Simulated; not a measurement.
# Tl4Cl4, PBE with spin-orbit coupling: a self-consistent calculation at fixed positions

Program: an electronic-structure code (development build), plane waves with its own PAW datasets. The cell is strained, with displaced atoms. It was generated, and needn't be a real material.

## Input

Lengths are in Å, energies in eV and positions fractional. Keys for the starting density, mixing and convergence are left out.

```yaml
crystal:
  lattice:
    - [7.633964, 0.014853, 0.041157]
    - [0.014853, 7.636126, -0.069961]
    - [0.020578, -0.03498, 3.89897]
  atoms:
    - { symbol: Tl, position: [0.997802, 0.988851, 0.011905] }
    - { symbol: Tl, position: [0.976142, 0.501051, 0.004799] }
    - { symbol: Tl, position: [0.497224, 0.035302, 0.031211] }
    - { symbol: Tl, position: [0.498377, 0.480998, 0.959961] }
    - { symbol: Cl, position: [0.245785, 0.273198, 0.518669] }
    - { symbol: Cl, position: [0.212252, 0.752367, 0.43271] }
    - { symbol: Cl, position: [0.760292, 0.219444, 0.452894] }
    - { symbol: Cl, position: [0.728297, 0.754758, 0.518792] }
kpoints:
  mp_grid: { grid: [3, 3, 5], shift: [0.5, 0.0, 0.0] }
magnetization:
  noncollinear: true
  spin_orbit: true
scf:
  occupations: { method: fermi_dirac, width: 0.1344 }
hamiltonian:
  pseudopotentials: { kind: paw_fr }
  xc: pbe
basis:
  ecutwfc: 420
```

## Result

- Free energy: -50244.8212 eV per cell, -6280.6027 eV per atom (its zero depends on the PAW datasets)
- Energy extrapolated to zero smearing: -50244.8211 eV per cell
- Valence electrons: 80
- k-points at the start of the run: 23
- Spin: spinor wavefunctions, with every site's spin moment under 0.01 μB

Electrons near each atom are the smooth valence density's integral over a sphere (radii in Å: Tl 1.40, Cl 1.28). The spheres may overlap, only waves up to 11 Å⁻¹ are summed, and the values aren't ionic charges.

| Atom | Electrons |
|---|---|
| Tl 1 | 11.14 |
| Tl 2 | 11.12 |
| Tl 3 | 11.13 |
| Tl 4 | 11.12 |
| Cl 5 | 6.16 |
| Cl 6 | 6.16 |
| Cl 7 | 6.17 |
| Cl 8 | 6.15 |

Long-wave Fourier components of the smooth valence density, as its integral over the cell times exp(-iG·r), in electrons:

| h k l | d, Å | Re | Im |
|---|---|---|---|
| 0 1 0 | 7.635 | 0.37 | -2.80 |
| 1 0 0 | 7.634 | 1.11 | 1.66 |
| 1 1 0 | 5.409 | 0.08 | 4.86 |
| 1 -1 0 | 5.388 | 0.56 | -3.81 |
| 0 0 1 | 3.898 | 15.9 | -2.63 |
| 0 2 0 | 3.818 | 14.9 | -0.55 |
| 2 0 0 | 3.817 | 15.8 | 0.20 |
| 0 1 -1 | 3.498 | -0.87 | 2.12 |
| 1 0 1 | 3.487 | -0.84 | -0.94 |
| 1 0 -1 | 3.457 | 0.02 | 2.60 |
| 0 1 1 | 3.447 | 0.06 | -6.03 |
| 1 2 0 | 3.420 | 2.69 | 3.56 |
| 2 1 0 | 3.420 | 3.27 | -3.51 |
| 1 -2 0 | 3.409 | -2.52 | -1.26 |

This state isn't known to be the ground state.
